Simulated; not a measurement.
# S4HAl2, PBE: a self-consistent calculation at fixed positions

Program: an electronic-structure code (development build), plane waves with its own PAW datasets. The cell is a known structure type with other elements put in, at an estimated volume. It was generated, and needn't be a real material.

## Input

Lengths are in Å, energies in eV and positions fractional. Keys for the starting density, mixing and convergence are left out.

```yaml
crystal:
  lattice:
    - [0.0, 5.350874, 0.0]
    - [5.350874, 0.0, 0.0]
    - [2.675437, 2.675437, -4.962349]
  atoms:
    - { symbol: S, position: [0.37, 0.38, 0.74] }
    - { symbol: S, position: [0.62, 0.11, 0.26] }
    - { symbol: S, position: [0.89, 0.88, 0.74] }
    - { symbol: S, position: [0.12, 0.63, 0.26] }
    - { symbol: H, position: [0.5, 0.5, 0.0] }
    - { symbol: Al, position: [0.75, 0.25, 0.5] }
    - { symbol: Al, position: [0.0, 0.0, 0.0] }
kpoints:
  mp_grid: { grid: [4, 4, 4], shift: [0.0, 0.0, 0.0] }
magnetization:
  spin_polarized: false
scf:
  occupations: { method: fermi_dirac }
  lower_state_search: "off"
hamiltonian:
  pseudopotentials: { kind: paw }
  xc: pbe
total_charge: 1
basis:
  ecutwfc: 420
```

## Result

- Free energy: -4704.6655 eV per cell, -672.0951 eV per atom (its zero depends on the PAW datasets)
- Energy extrapolated to zero smearing: -4704.5538 eV per cell
- Valence electrons: 30
- k-points at the start of the run: 14
- Spin: not polarised

Electrons near each atom are the smooth valence density's integral over a sphere (radii in Å: S 1.32, H 0.66, Al 1.40). The spheres may overlap, only waves up to 11 Å⁻¹ are summed, and the values aren't ionic charges.

| Atom | Electrons |
|---|---|
| S 1 | 5.18 |
| S 2 | 5.18 |
| S 3 | 5.18 |
| S 4 | 5.18 |
| H 5 | 0.37 |
| Al 6 | 2.41 |
| Al 7 | 2.43 |

Long-wave Fourier components of the smooth valence density, as its integral over the cell times exp(-iG·r), in electrons:

| h k l | d, Å | Re | Im |
|---|---|---|---|
| 0 0 1 | 4.962 | -0.36 | 0.00 |
| 0 1 0 | 4.710 | 1.04 | -1.00 |
| 0 1 1 | 4.710 | 1.04 | 1.00 |
| 1 0 0 | 4.710 | 1.04 | 1.00 |
| 1 0 1 | 4.710 | 1.04 | -1.00 |
| 1 1 1 | 3.784 | 0.60 | 0.00 |
| 1 -1 0 | 3.784 | 0.60 | 0.00 |
| 1 1 0 | 3.009 | 1.44 | 10.4 |
| 1 1 2 | 3.009 | 1.44 | -10.4 |
| 1 -1 1 | 3.009 | 1.44 | 10.4 |
| 1 -1 -1 | 3.009 | 1.44 | -10.4 |
| 0 1 2 | 2.814 | -0.37 | -0.48 |
| 0 1 -1 | 2.814 | -0.37 | 0.48 |
| 1 0 2 | 2.814 | -0.37 | 0.48 |

This state isn't known to be the ground state.
